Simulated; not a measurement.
# B2F6, r2SCAN: a self-consistent calculation at fixed positions

Program: an electronic-structure code (development build), plane waves with its own PAW datasets. The cell is a known structure type with other elements put in, at an estimated volume. It was generated, and needn't be a real material.

## Input

Lengths are in Å, energies in eV and positions fractional. Keys for the starting density, mixing and convergence are left out.

```yaml
crystal:
  lattice:
    - [0.0, -2.570167, 3.787736]
    - [2.082725, -1.505979, -3.787736]
    - [2.947388, 1.505979, 3.787736]
  atoms:
    - { symbol: B, position: [0.0, 0.0, 0.0] }
    - { symbol: B, position: [0.5, 0.5, 0.5] }
    - { symbol: F, position: [0.417, 0.917, 0.75] }
    - { symbol: F, position: [0.083, 0.25, 0.75] }
    - { symbol: F, position: [0.75, 0.583, 0.75] }
    - { symbol: F, position: [0.583, 0.083, 0.25] }
    - { symbol: F, position: [0.917, 0.75, 0.25] }
    - { symbol: F, position: [0.25, 0.417, 0.25] }
kpoints:
  mp_grid: { grid: [5, 5, 4], shift: [0.5, 0.5, 0.5] }
magnetization:
  spin_polarized: false
scf:
  occupations: { method: fermi_dirac, width: 0.0292 }
  lower_state_search: "off"
hamiltonian:
  pseudopotentials: { kind: paw }
  xc: r2scan
basis:
  ecutwfc: 500
```

## Result

- Free energy: -5166.4012 eV per cell, -645.8002 eV per atom (its zero depends on the PAW datasets)
- Energy extrapolated to zero smearing: -5166.4012 eV per cell
- Valence electrons: 48
- k-points at the start of the run: 30
- Spin: not polarised

Electrons near each atom are the smooth valence density's integral over a sphere (radii in Å: B 1.15, F 0.96). The spheres may overlap, only waves up to 11 Å⁻¹ are summed, and the values aren't ionic charges.

| Atom | Electrons |
|---|---|
| B 1 | 2.09 |
| B 2 | 2.09 |
| F 3 | 6.64 |
| F 4 | 6.64 |
| F 5 | 6.64 |
| F 6 | 6.64 |
| F 7 | 6.64 |
| F 8 | 6.64 |

Long-wave Fourier components of the smooth valence density, as its integral over the cell times exp(-iG·r), in electrons:

| h k l | d, Å | Re | Im |
|---|---|---|---|
| 0 1 -1 | 3.373 | 2.03 | 0.00 |
| 1 -1 0 | 3.373 | 2.03 | 0.00 |
| 1 0 1 | 3.373 | 2.03 | 0.00 |
| 0 1 1 | 2.495 | 1.06 | 0.00 |
| 1 0 -1 | 2.495 | 1.06 | 0.00 |
| 1 -1 2 | 2.495 | 1.06 | 0.00 |
| 1 -2 1 | 2.289 | -12.6 | 0.00 |
| 1 1 0 | 2.289 | -12.6 | 0.00 |
| 2 -1 1 | 2.289 | -12.6 | 0.00 |
| 0 0 2 | 2.140 | -24.7 | 0.00 |
| 1 -2 0 | 2.018 | -20.8 | 0.00 |
| 2 -1 0 | 2.018 | 20.8 | 0.00 |
| 1 1 -1 | 2.018 | -20.8 | 0.00 |
| 1 -2 2 | 2.018 | 20.8 | 0.00 |

This state isn't known to be the ground state.
